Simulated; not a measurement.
# Co2Cu4O6, r2SCAN: a self-consistent calculation at fixed positions

Program: an electronic-structure code (development build), plane waves with its own PAW datasets. The cell is disordered. It was generated, and needn't be a real material.

## Input

Lengths are in Å, energies in eV and positions fractional. Keys for the starting density, mixing and convergence are left out.

```yaml
crystal:
  lattice:
    - [3.451543, -0.751225, 0.254725]
    - [-0.119031, 6.444477, -0.296519]
    - [-0.185914, 0.053515, 5.569639]
  atoms:
    - { symbol: Co, position: [0.69913, 0.152413, 0.431193] }
    - { symbol: Co, position: [0.725976, 0.849913, 0.159735] }
    - { symbol: Cu, position: [0.267844, 0.258945, 0.152958] }
    - { symbol: Cu, position: [0.899596, 0.517368, 0.019177] }
    - { symbol: Cu, position: [0.941084, 0.846207, 0.587275] }
    - { symbol: Cu, position: [0.722215, 0.128539, 0.864445] }
    - { symbol: O, position: [0.394163, 0.689496, 0.44329] }
    - { symbol: O, position: [0.046742, 0.461676, 0.404484] }
    - { symbol: O, position: [0.430367, 0.557408, 0.818103] }
    - { symbol: O, position: [0.534429, 0.428759, 0.562692] }
    - { symbol: O, position: [0.208838, 0.195786, 0.624439] }
    - { symbol: O, position: [0.38833, 0.812469, 0.81591] }
kpoints:
  mp_grid: { grid: [5, 3, 3], shift: [0.0, 0.5, 0.5] }
magnetization:
  spin_polarized: false
scf:
  occupations: { method: cold, width: 0.0209 }
  lower_state_search: "off"
hamiltonian:
  pseudopotentials: { kind: paw }
  xc: r2scan
basis:
  ecutwfc: 500
```

## Result

- Free energy: -40173.6535 eV per cell, -3347.8045 eV per atom (its zero depends on the PAW datasets)
- Energy extrapolated to zero smearing: -40173.6535 eV per cell
- Valence electrons: 146
- k-points at the start of the run: 23
- Spin: not polarised

Electrons near each atom are the smooth valence density's integral over a sphere (radii in Å: Co 1.39, Cu 1.40, O 0.95). The spheres may overlap, only waves up to 11 Å⁻¹ are summed, and the values aren't ionic charges.

| Atom | Electrons |
|---|---|
| Co 1 | 16.87 |
| Co 2 | 16.38 |
| Cu 3 | 18.59 |
| Cu 4 | 18.55 |
| Cu 5 | 18.56 |
| Cu 6 | 18.71 |
| O 7 | 5.51 |
| O 8 | 5.49 |
| O 9 | 5.51 |
| O 10 | 5.44 |
| O 11 | 5.57 |
| O 12 | 5.52 |

Long-wave Fourier components of the smooth valence density, as the integral over the cell of the density times exp(-iG·r), in electrons:

| h k l | d, Å | Re | Im |
|---|---|---|---|
| 0 1 0 | 6.272 | 8.29 | -10.8 |
| 0 0 1 | 5.567 | 4.08 | -2.81 |
| 0 1 -1 | 4.222 | -5.28 | -11.3 |
| 0 1 1 | 4.107 | -19.5 | 0.34 |
| 1 0 0 | 3.442 | 5.86 | 27.7 |
| 1 -1 0 | 3.365 | 2.55 | 11.0 |
| 0 2 0 | 3.136 | -14.2 | -2.54 |
| 1 0 1 | 2.968 | -3.69 | 4.63 |
| 1 -1 1 | 2.938 | -2.56 | -7.35 |
| 1 0 -1 | 2.889 | 3.49 | 4.82 |
| 1 -1 -1 | 2.825 | -11.5 | 12.1 |
| 0 0 2 | 2.784 | 18.1 | -11.2 |
| 0 2 -1 | 2.765 | 0.94 | -15.5 |
| 1 1 0 | 2.760 | -12.6 | 28.4 |

This state isn't known to be the ground state. Spin polarisation was switched off, and a magnetic state may lie much lower.
